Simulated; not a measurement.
# ZnTe4Dy2, a composed functional: a self-consistent calculation at fixed positions

Program: an electronic-structure code (development build), plane waves with its own PAW datasets. The system is an isolated atom, molecule or cluster in a periodic box.

## Input

Lengths are in Å, energies in eV and positions fractional. Keys for the starting density, mixing and convergence are left out.

```yaml
crystal:
  lattice:
    - [13.02098, 0.0, 0.0]
    - [0.0, 11.495616, 0.0]
    - [0.0, 0.0, 11.131634]
  atoms:
    - { symbol: Zn, position: [0.489003643, 0.454669521, 0.436734361] }
    - { symbol: Te, position: [0.555958506, 0.65629589, 0.376721359] }
    - { symbol: Dy, position: [0.526848324, 0.690658096, 0.644220695] }
    - { symbol: Te, position: [0.726896446, 0.580486025, 0.680543229] }
    - { symbol: Te, position: [0.42774662, 0.470171448, 0.66018918] }
    - { symbol: Dy, position: [0.273103554, 0.309341904, 0.53555356] }
    - { symbol: Te, position: [0.356500014, 0.358311094, 0.319456771] }
kpoints:
  mp_grid: { grid: [1, 1, 1], shift: [0.0, 0.0, 0.0] }
magnetization:
  spin_polarized: false
scf:
  occupations: { method: fermi_dirac }
hamiltonian:
  pseudopotentials: { kind: paw }
  xc: { exchange: r2scan, correlation: pbe }
basis:
  ecutwfc: 500
```

## Result

- Free energy: -52527.0398 eV per cell, -7503.8628 eV per atom (its zero depends on the PAW datasets)
- Energy extrapolated to zero smearing: -52526.6901 eV per cell
- Valence electrons: 116
- k-points at the start of the run: 1
- Spin: not polarised

Electrons near each atom are the smooth valence density's integral over a sphere (radii in Å: Zn 1.40, Te 1.40, Dy 1.40). The spheres may overlap, only waves up to 11 Å⁻¹ are summed, and the values aren't ionic charges.

| Atom | Electrons |
|---|---|
| Zn 1 | 11.28 |
| Te 2 | 14.11 |
| Dy 3 | 17.81 |
| Te 4 | 14.02 |
| Te 5 | 14.24 |
| Dy 6 | 17.87 |
| Te 7 | 14.27 |

Long-wave Fourier components of the smooth valence density, as its integral over the cell times exp(-iG·r), in electrons:

| h k l | d, Å | Re | Im |
|---|---|---|---|
| 1 0 0 | 13.021 | -74.0 | -14.4 |
| 0 1 0 | 11.496 | -72.4 | 2.44 |
| 0 0 1 | 11.132 | -72.8 | 16.5 |
| 1 1 0 | 8.618 | 5.61 | -9.61 |
| 1 -1 0 | 8.618 | 89.2 | 18.2 |
| 1 0 1 | 8.461 | 32.3 | 9.47 |
| 1 0 -1 | 8.461 | 60.2 | 20.1 |
| 0 1 1 | 7.997 | 26.9 | -9.49 |
| 0 1 -1 | 7.997 | 60.4 | 15.8 |
| 1 1 1 | 6.814 | 18.7 | 5.01 |
| 1 1 -1 | 6.814 | -22.8 | 2.26 |
| 1 -1 1 | 6.814 | -57.9 | -8.97 |
| 1 -1 -1 | 6.814 | -57.4 | -19.8 |
| 2 0 0 | 6.511 | 12.9 | 12.9 |

This state isn't known to be the ground state.
